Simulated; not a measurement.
# Mg2Se2O8, r2SCAN: a self-consistent calculation at fixed positions

Program: an electronic-structure code (development build), plane waves with its own PAW datasets. The cell is a known structure type with other elements put in, at an estimated volume. It was generated, and needn't be a real material.

## Input

Lengths are in Å, energies in eV and positions fractional. Keys for the starting density, mixing and convergence are left out.

```yaml
crystal:
  lattice:
    - [2.645612, 4.029682, 0.0]
    - [2.645612, -4.029682, 0.0]
    - [0.0, 0.0, -6.64313]
  atoms:
    - { symbol: Mg, position: [0.0, 0.0, 0.0] }
    - { symbol: Mg, position: [0.0, 0.0, 0.5] }
    - { symbol: Se, position: [0.37, 0.63, 0.75] }
    - { symbol: Se, position: [0.63, 0.37, 0.25] }
    - { symbol: O, position: [0.25, 0.75, 0.94] }
    - { symbol: O, position: [0.75, 0.25, 0.44] }
    - { symbol: O, position: [0.75, 0.25, 0.06] }
    - { symbol: O, position: [0.25, 0.75, 0.56] }
    - { symbol: O, position: [0.72, 0.78, 0.75] }
    - { symbol: O, position: [0.28, 0.22, 0.25] }
    - { symbol: O, position: [0.78, 0.72, 0.25] }
    - { symbol: O, position: [0.22, 0.28, 0.75] }
kpoints:
  mp_grid: { grid: [4, 4, 3], shift: [0.5, 0.5, 0.5] }
magnetization:
  spin_polarized: false
scf:
  occupations: { method: fermi_dirac }
  lower_state_search: "off"
hamiltonian:
  pseudopotentials: { kind: paw }
  xc: r2scan
basis:
  ecutwfc: 500
```

## Result

- Free energy: -19353.8937 eV per cell, -1612.8245 eV per atom (its zero depends on the PAW datasets)
- Energy extrapolated to zero smearing: -19353.8937 eV per cell
- Valence electrons: 100
- k-points at the start of the run: 12
- Spin: not polarised

Electrons near each atom are the smooth valence density's integral over a sphere (radii in Å: Mg 1.40, Se 1.40, O 0.95). The spheres may overlap, only waves up to 11 Å⁻¹ are summed, and the values aren't ionic charges.

| Atom | Electrons |
|---|---|
| Mg 1 | 9.36 |
| Mg 2 | 9.36 |
| Se 3 | 19.65 |
| Se 4 | 19.65 |
| O 5 | 5.95 |
| O 6 | 5.95 |
| O 7 | 5.95 |
| O 8 | 5.95 |
| O 9 | 6.03 |
| O 10 | 6.03 |
| O 11 | 6.03 |
| O 12 | 6.03 |

Long-wave Fourier components of the smooth valence density, as the integral over the cell of the density times exp(-iG·r), in electrons:

| h k l | d, Å | Re | Im |
|---|---|---|---|
| 0 1 0 | 4.423 | -1.09 | 0.00 |
| 1 0 0 | 4.423 | -1.09 | 0.00 |
| 1 -1 0 | 4.030 | 12.2 | 0.00 |
| 0 1 1 | 3.682 | -24.4 | 0.00 |
| 0 1 -1 | 3.682 | 24.4 | 0.00 |
| 1 0 1 | 3.682 | 24.4 | 0.00 |
| 1 0 -1 | 3.682 | -24.4 | 0.00 |
| 1 -1 1 | 3.445 | -29.6 | 0.00 |
| 1 -1 -1 | 3.445 | 29.6 | 0.00 |
| 0 0 2 | 3.322 | -12.6 | 0.00 |
| 0 1 2 | 2.656 | 26.7 | 0.00 |
| 0 1 -2 | 2.656 | 26.7 | 0.00 |
| 1 0 2 | 2.656 | 26.7 | 0.00 |
| 1 0 -2 | 2.656 | 26.7 | 0.00 |

This state isn't known to be the ground state.
